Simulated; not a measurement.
# Cu2Yb2As4, PBE: a self-consistent calculation at fixed positions

Program: an electronic-structure code (development build), plane waves with its own PAW datasets. The cell is a slab in vacuum. It was generated, and needn't be a real material.

## Input

Lengths are in Å, energies in eV and positions fractional. Keys for the starting density, mixing and convergence are left out.

```yaml
crystal:
  lattice:
    - [3.868974, 0.0, 0.0]
    - [-0.026942, -9.897361, 0.0]
    - [0.0, 0.0, 11.90119]
  atoms:
    - { symbol: Cu, position: [0.759911, 0.503851, 0.248549] }
    - { symbol: Cu, position: [0.252801, 0.498098, 0.080941] }
    - { symbol: Yb, position: [0.257016, 0.238769, 0.237234] }
    - { symbol: Yb, position: [0.742319, 0.768383, 0.080182] }
    - { symbol: As, position: [0.73711, 0.003604, 0.24796] }
    - { symbol: As, position: [0.248194, 0.002095, 0.092664] }
    - { symbol: As, position: [0.717885, 0.334389, 0.08579] }
    - { symbol: As, position: [0.245012, 0.67113, 0.241367] }
kpoints:
  mp_grid: { grid: [5, 2, 1], shift: [0.5, 0.0, 0.0] }
magnetization:
  spin_polarized: true
scf:
  occupations: { method: fermi_dirac, width: 0.0878 }
hamiltonian:
  pseudopotentials: { kind: paw }
  xc: pbe
basis:
  ecutwfc: 420
```

## Result

- Free energy: -60265.4117 eV per cell, -7533.1765 eV per atom (its zero depends on the PAW datasets)
- Energy extrapolated to zero smearing: -60265.3242 eV per cell
- Valence electrons: 146
- k-points at the start of the run: 6
- Spin: collinear, with every site's spin moment under 0.01 μB

Electrons near each atom are the smooth valence density's integral over a sphere (radii in Å: Cu 1.40, Yb 1.40, As 1.40). The spheres may overlap, only waves up to 11 Å⁻¹ are summed, and the values aren't ionic charges.

| Atom | Electrons |
|---|---|
| Cu 1 | 18.39 |
| Cu 2 | 18.42 |
| Yb 3 | 22.09 |
| Yb 4 | 22.03 |
| As 5 | 13.89 |
| As 6 | 13.92 |
| As 7 | 14.06 |
| As 8 | 14.00 |

Long-wave Fourier components of the smooth valence density, as its integral over the cell times exp(-iG·r), in electrons:

| h k l | d, Å | Re | Im |
|---|---|---|---|
| 0 0 1 | 11.901 | 64.3 | -107 |
| 0 1 0 | 9.897 | -18.1 | -0.16 |
| 0 1 1 | 7.610 | -13.5 | 20.0 |
| 0 1 -1 | 7.610 | -2.98 | -5.55 |
| 0 0 2 | 5.951 | -33.2 | -62.8 |
| 0 1 2 | 5.100 | 8.24 | 21.1 |
| 0 1 -2 | 5.100 | -1.84 | 7.26 |
| 0 2 0 | 4.949 | 6.44 | 0.91 |
| 0 2 1 | 4.569 | -5.57 | 7.38 |
| 0 2 -1 | 4.569 | 7.93 | 17.7 |
| 0 0 3 | 3.967 | -8.37 | -0.53 |
| 1 0 0 | 3.869 | -3.78 | -0.31 |
| 0 2 2 | 3.805 | 8.75 | 19.9 |
| 0 2 -2 | 3.805 | -13.2 | 21.1 |

This state isn't known to be the ground state.
